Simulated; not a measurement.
# Ru2Hf, a composed functional: a self-consistent calculation at fixed positions

Program: an electronic-structure code (development build), plane waves with its own PAW datasets. The cell is a known structure type with other elements put in, at an estimated volume. It was generated, and needn't be a real material.

## Input

Lengths are in Å, energies in eV and positions fractional. Keys for the starting density, mixing and convergence are left out.

```yaml
crystal:
  lattice:
    - [0.0, 0.0, 3.81775425]
    - [2.91720751, 0.0, 0.0]
    - [1.45860375, 4.22924623, -1.90887762]
  atoms:
    - { symbol: Ru, position: [0.339, 0.661, 0.678] }
    - { symbol: Ru, position: [0.661, 0.339, 0.322] }
    - { symbol: Hf, position: [0.0, 0.0, 0.0] }
kpoints:
  mp_grid: { grid: [5, 6, 4], shift: [0.0, 0.0, 0.0] }
magnetization:
  spin_polarized: false
scf:
  occupations: { method: fermi_dirac }
  lower_state_search: "off"
hamiltonian:
  pseudopotentials: { kind: paw }
  xc: { exchange: r2scan, correlation: pbe }
basis:
  ecutwfc: 500
```

## Result

- Free energy: -27511.2417 eV per cell, -9170.4139 eV per atom (its zero depends on the PAW datasets)
- Energy extrapolated to zero smearing: -27511.1879 eV per cell
- Valence electrons: 58
- k-points at the start of the run: 62
- Spin: not polarised

Electrons near each atom are the smooth valence density's integral over a sphere (radii in Å: Ru 1.40, Hf 1.40). The spheres may overlap, only waves up to 11 Å⁻¹ are summed, and the values aren't ionic charges.

| Atom | Electrons |
|---|---|
| Ru 1 | 15.30 |
| Ru 2 | 15.30 |
| Hf 3 | 24.32 |

Long-wave Fourier components of the smooth valence density, as its integral over the cell times exp(-iG·r), in electrons:

| h k l | d, Å | Re | Im |
|---|---|---|---|
| 0 0 1 | 4.229 | 10.1 | 0.00 |
| 1 0 -1 | 3.480 | 7.42 | 0.00 |
| 1 0 0 | 3.480 | 7.42 | 0.00 |
| 0 1 0 | 2.758 | 6.91 | 0.00 |
| 0 1 1 | 2.758 | 6.91 | 0.00 |
| 1 -1 -1 | 2.318 | 28.5 | 0.00 |
| 1 1 0 | 2.318 | 28.5 | 0.00 |
| 1 0 1 | 2.268 | 27.8 | 0.00 |
| 1 0 -2 | 2.268 | 27.8 | 0.00 |
| 0 0 2 | 2.115 | 5.09 | 0.00 |
| 1 -1 -2 | 2.033 | 7.26 | 0.00 |
| 1 1 1 | 2.033 | 7.25 | 0.00 |
| 1 1 -1 | 2.033 | 7.26 | 0.00 |
| 1 -1 0 | 2.033 | 7.26 | 0.00 |

This state isn't known to be the ground state.
